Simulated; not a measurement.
# CeZn2Mg, r2SCANh: a self-consistent calculation at fixed positions

Program: an electronic-structure code (development build), plane waves with its own PAW datasets. The cell matches entry 2214423 of the Crystallography Open Database, at 1.008 times its volume per atom.

## Input

Lengths are in Å, energies in eV and positions fractional. Keys for the starting density, mixing and convergence are left out.

```yaml
crystal:
  lattice:
    - [0.0, 3.527494, 3.527494]
    - [3.527494, 0.0, 3.527494]
    - [3.527494, 3.527494, 0.0]
  atoms:
    - { symbol: Ce, position: [0.0, 0.0, 0.0] }
    - { symbol: Zn, position: [0.25, 0.25, 0.25] }
    - { symbol: Zn, position: [0.75, 0.75, 0.75] }
    - { symbol: Mg, position: [0.5, 0.5, 0.5] }
kpoints:
  mp_grid: { grid: [3, 3, 3], shift: [0, 0, 0] }
magnetization:
  spin_polarized: false
scf:
  occupations: { method: fermi_dirac }
hamiltonian:
  pseudopotentials: { kind: paw }
  xc: r2scanh
basis:
  ecutwfc: 500
```

## Result

The hybrid ran on the mesh above. Its free energy and density were then corrected to a 5×5×5 mesh, by adding the change that an r2SCAN run showed between the two meshes.

- Free energy: -15166.4220 eV per cell, -3791.6055 eV per atom (its zero depends on the PAW datasets)
- Valence electrons: 46
- k-points at the start of the run: 4
- Spin: not polarised

Electrons near each atom are the smooth valence density's integral over a sphere (radii in Å: Ce 1.40, Zn 1.40, Mg 1.40). The spheres may overlap, only waves up to 11 Å⁻¹ are summed, and the values aren't ionic charges.

| Atom | Electrons |
|---|---|
| Ce 1 | 9.33 |
| Zn 2 | 11.27 |
| Zn 3 | 11.27 |
| Mg 4 | 8.93 |

Long-wave Fourier components of the smooth valence density, as its integral over the cell times exp(-iG·r), in electrons:

| h k l | d, Å | Re | Im |
|---|---|---|---|
| 0 0 1 | 4.073 | -1.26 | 0.00 |
| 0 1 0 | 4.073 | -1.26 | 0.00 |
| 1 0 0 | 4.073 | -1.26 | 0.00 |
| 1 1 1 | 4.073 | -1.26 | 0.00 |
| 0 1 1 | 3.527 | -5.12 | 0.00 |
| 1 0 1 | 3.527 | -5.12 | 0.00 |
| 1 1 0 | 3.527 | -5.12 | 0.00 |
| 0 1 -1 | 2.494 | 24.5 | 0.00 |
| 1 0 -1 | 2.494 | 24.5 | 0.00 |
| 1 1 2 | 2.494 | 24.5 | 0.00 |
| 1 2 1 | 2.494 | 24.5 | 0.00 |
| 1 -1 0 | 2.494 | 24.5 | 0.00 |
| 2 1 1 | 2.494 | 24.5 | 0.00 |
| 0 1 2 | 2.127 | -4.03 | 0.00 |

This state isn't known to be the ground state.
